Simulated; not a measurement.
# CuSmO2, r2SCAN with spin-orbit coupling: a self-consistent calculation at fixed positions

Program: an electronic-structure code (development build), plane waves with its own PAW datasets. The cell is strained, with displaced atoms. It was generated, and needn't be a real material.

## Input

Lengths are in Å, energies in eV and positions fractional. Keys for the starting density, mixing and convergence are left out.

```yaml
crystal:
  lattice:
    - [1.935977, 3.294909, -0.000997]
    - [-1.795029, 3.213532, 0.000136]
    - [-0.048745, -2.170253, 5.879726]
  atoms:
    - { symbol: Cu, position: [0.02229, 0.983491, 0.997962], spin: 1, spin_axis: [-0.00778, -0.34626, 0.93811] }
    - { symbol: Sm, position: [0.497228, 0.46623, 0.49267], spin: 5, spin_axis: [-0.00778, -0.34626, 0.93811] }
    - { symbol: O, position: [0.130294, 0.067606, 0.333896] }
    - { symbol: O, position: [0.901756, 0.856751, 0.685946] }
kpoints:
  mp_grid: { grid: [6, 6, 3], shift: [0.0, 0.0, 0.5] }
magnetization:
  noncollinear: true
  spin_orbit: true
scf:
  occupations: { method: fermi_dirac }
hamiltonian:
  pseudopotentials: { kind: paw_fr }
  xc: r2scan
basis:
  ecutwfc: 500
```

## Result

- Free energy: -16011.3845 eV per cell, -4002.8461 eV per atom (its zero depends on the PAW datasets)
- Energy extrapolated to zero smearing: -16011.3795 eV per cell
- Valence electrons: 47
- k-points at the start of the run: 108
- Spin: spinor wavefunctions
- Total spin moment of the cell: about (0.0, -1.7, 4.7) μB

Electrons near each atom are the smooth valence density's integral over a sphere (radii in Å: Cu 1.40, Sm 1.40, O 0.95). The spheres may overlap, only waves up to 11 Å⁻¹ are summed, and the values aren't ionic charges. The spin moments are the program's own, under a smooth weight round each atom that overlaps its neighbours', so an atom can show some of a neighbour's spin and they needn't add up to the total.

| Atom | Electrons | Spin moment (x, y, z), μB |
|---|---|---|
| Cu 1 | 18.68 | 0.00, 0.01, -0.04 |
| Sm 2 | 13.64 | -0.04, -1.68, 4.55 |
| O 3 | 5.70 | 0.00, -0.01, 0.04 |
| O 4 | 5.69 | 0.00, 0.00, -0.01 |

Long-wave Fourier components of the smooth valence density, as its integral over the cell times exp(-iG·r), in electrons:

| h k l | d, Å | Re | Im |
|---|---|---|---|
| 0 0 1 | 5.879 | -0.66 | -0.03 |
| 1 0 0 | 3.240 | 12.8 | -2.99 |
| 1 1 -1 | 3.198 | 13.3 | -0.91 |
| 0 1 0 | 3.126 | 13.1 | 1.37 |
| 1 0 -1 | 3.089 | 25.8 | -2.58 |
| 1 1 0 | 3.051 | 24.9 | 1.70 |
| 0 1 -1 | 2.987 | 24.6 | 3.27 |
| 0 0 2 | 2.940 | 17.6 | 1.84 |
| 1 0 1 | 2.640 | 13.6 | -0.01 |
| 1 1 -2 | 2.618 | 13.9 | -1.73 |
| 0 1 1 | 2.577 | 13.4 | 2.19 |
| 1 0 -2 | 2.409 | -1.44 | -1.79 |
| 1 1 1 | 2.391 | -0.81 | -2.71 |
| 0 1 -2 | 2.360 | -0.48 | -2.33 |

This state isn't known to be the ground state. An open f shell has many self-consistent states, and a run often ends in a higher one.
